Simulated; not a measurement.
# Mo2Se4, PBE with spin-orbit coupling: a self-consistent calculation at fixed positions

Program: an electronic-structure code (development build), plane waves with its own PAW datasets. The cell is a known structure type with other elements put in, at an estimated volume. It was generated, and needn't be a real material.

## Input

Lengths are in Å, energies in eV and positions fractional. Keys for the starting density, mixing and convergence are left out.

```yaml
crystal:
  lattice:
    - [1.617314, 2.801267, 0.0]
    - [-1.617314, 2.801267, 0.0]
    - [0.0, 0.0, 12.835565]
  atoms:
    - { symbol: Mo, position: [0.3333, 0.3334, 0.25] }
    - { symbol: Mo, position: [0.6666, 0.6667, 0.75] }
    - { symbol: Se, position: [0.3333, 0.3334, 0.625] }
    - { symbol: Se, position: [0.6666, 0.6667, 0.125] }
    - { symbol: Se, position: [0.3333, 0.3334, 0.875] }
    - { symbol: Se, position: [0.6667, 0.6667, 0.375] }
kpoints:
  mp_grid: { grid: [6, 6, 2], shift: [0.0, 0.0, 0.5] }
magnetization:
  noncollinear: true
  spin_orbit: true
scf:
  occupations: { method: fermi_dirac, width: 0.1487 }
hamiltonian:
  pseudopotentials: { kind: paw_fr }
  xc: pbe
basis:
  ecutwfc: 420
```

## Result

- Free energy: -31794.9403 eV per cell, -5299.1567 eV per atom (its zero depends on the PAW datasets)
- Energy extrapolated to zero smearing: -31794.9353 eV per cell
- Valence electrons: 92
- k-points at the start of the run: 36
- Spin: spinor wavefunctions, with every site's spin moment under 0.01 μB

Electrons near each atom are the smooth valence density's integral over a sphere (radii in Å: Mo 1.40, Se 1.40). The spheres may overlap, only waves up to 11 Å⁻¹ are summed, and the values aren't ionic charges.

| Atom | Electrons |
|---|---|
| Mo 1 | 13.01 |
| Mo 2 | 13.01 |
| Se 3 | 15.33 |
| Se 4 | 15.33 |
| Se 5 | 15.33 |
| Se 6 | 15.33 |

Long-wave Fourier components of the smooth valence density, as its integral over the cell times exp(-iG·r), in electrons:

| h k l | d, Å | Re | Im |
|---|---|---|---|
| 0 0 2 | 6.418 | -24.2 | 0.00 |
| 0 0 4 | 3.209 | -28.8 | 0.00 |
| 0 1 0 | 2.801 | -28.0 | 0.01 |
| 1 0 0 | 2.801 | -28.0 | -0.01 |
| 1 1 0 | 2.801 | -28.0 | 0.00 |
| 0 1 1 | 2.737 | 13.0 | 0.00 |
| 0 1 -1 | 2.737 | -13.0 | 0.00 |
| 1 0 1 | 2.737 | 13.0 | 0.00 |
| 1 0 -1 | 2.737 | -13.0 | 0.00 |
| 1 1 1 | 2.737 | -13.0 | 0.00 |
| 1 1 -1 | 2.737 | 13.0 | -0.01 |
| 0 1 2 | 2.567 | 6.37 | 0.00 |
| 0 1 -2 | 2.567 | 6.37 | 0.00 |
| 1 0 2 | 2.567 | 6.37 | 0.01 |

This state isn't known to be the ground state.
